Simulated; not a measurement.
# Zr2Ir6, PBE: a self-consistent calculation at fixed positions

Program: an electronic-structure code (development build), plane waves with its own PAW datasets. The cell is strained, with displaced atoms. It was generated, and needn't be a real material.

## Input

Lengths are in Å, energies in eV and positions fractional. Keys for the starting density, mixing and convergence are left out.

```yaml
crystal:
  lattice:
    - [7.72901, 0.065545, 0.085444]
    - [0.032773, 3.987808, 0.066409]
    - [0.042722, 0.066409, 4.043936]
  atoms:
    - { symbol: Zr, position: [0.998025, 0.977178, 0.000503] }
    - { symbol: Zr, position: [0.505552, 0.965318, 0.967638] }
    - { symbol: Ir, position: [0.999974, 0.519823, 0.485952] }
    - { symbol: Ir, position: [0.517944, 0.506003, 0.496871] }
    - { symbol: Ir, position: [0.263299, 0.014606, 0.50355] }
    - { symbol: Ir, position: [0.762343, 0.979686, 0.50962] }
    - { symbol: Ir, position: [0.274652, 0.498081, 0.958278] }
    - { symbol: Ir, position: [0.753044, 0.510618, 0.994672] }
kpoints:
  mp_grid: { grid: [3, 5, 5], shift: [0.0, 0.0, 0.0] }
magnetization:
  spin_polarized: false
scf:
  occupations: { method: fermi_dirac }
  lower_state_search: "off"
hamiltonian:
  pseudopotentials: { kind: paw }
  xc: pbe
basis:
  ecutwfc: 420
```

## Result

- Free energy: -79984.3185 eV per cell, -9998.0398 eV per atom (its zero depends on the PAW datasets)
- Energy extrapolated to zero smearing: -79984.2315 eV per cell
- Valence electrons: 126
- k-points at the start of the run: 38
- Spin: not polarised

Electrons near each atom are the smooth valence density's integral over a sphere (radii in Å: Zr 1.40, Ir 1.40). The spheres may overlap, only waves up to 11 Å⁻¹ are summed, and the values aren't ionic charges.

| Atom | Electrons |
|---|---|
| Zr 1 | 10.37 |
| Zr 2 | 10.54 |
| Ir 3 | 16.11 |
| Ir 4 | 16.20 |
| Ir 5 | 16.08 |
| Ir 6 | 16.23 |
| Ir 7 | 16.12 |
| Ir 8 | 16.22 |

Long-wave Fourier components of the smooth valence density, as its integral over the cell times exp(-iG·r), in electrons:

| h k l | d, Å | Re | Im |
|---|---|---|---|
| 1 0 0 | 7.727 | -2.10 | 2.44 |
| 0 0 1 | 4.042 | -9.70 | 4.95 |
| 0 1 0 | 3.986 | -9.42 | 6.01 |
| 2 0 0 | 3.864 | -8.46 | 5.06 |
| 1 0 1 | 3.613 | 0.77 | -3.16 |
| 1 1 0 | 3.566 | -1.97 | -0.39 |
| 1 0 -1 | 3.550 | -3.43 | 2.28 |
| 1 -1 0 | 3.519 | 5.07 | -1.82 |
| 0 1 1 | 2.886 | -7.93 | 0.84 |
| 2 0 1 | 2.823 | -7.86 | -1.30 |
| 2 1 0 | 2.797 | -7.50 | 4.27 |
| 0 1 -1 | 2.792 | -7.37 | 0.52 |
| 2 0 -1 | 2.764 | -6.09 | 5.16 |
| 2 -1 0 | 2.752 | -7.62 | -1.00 |

This state isn't known to be the ground state.
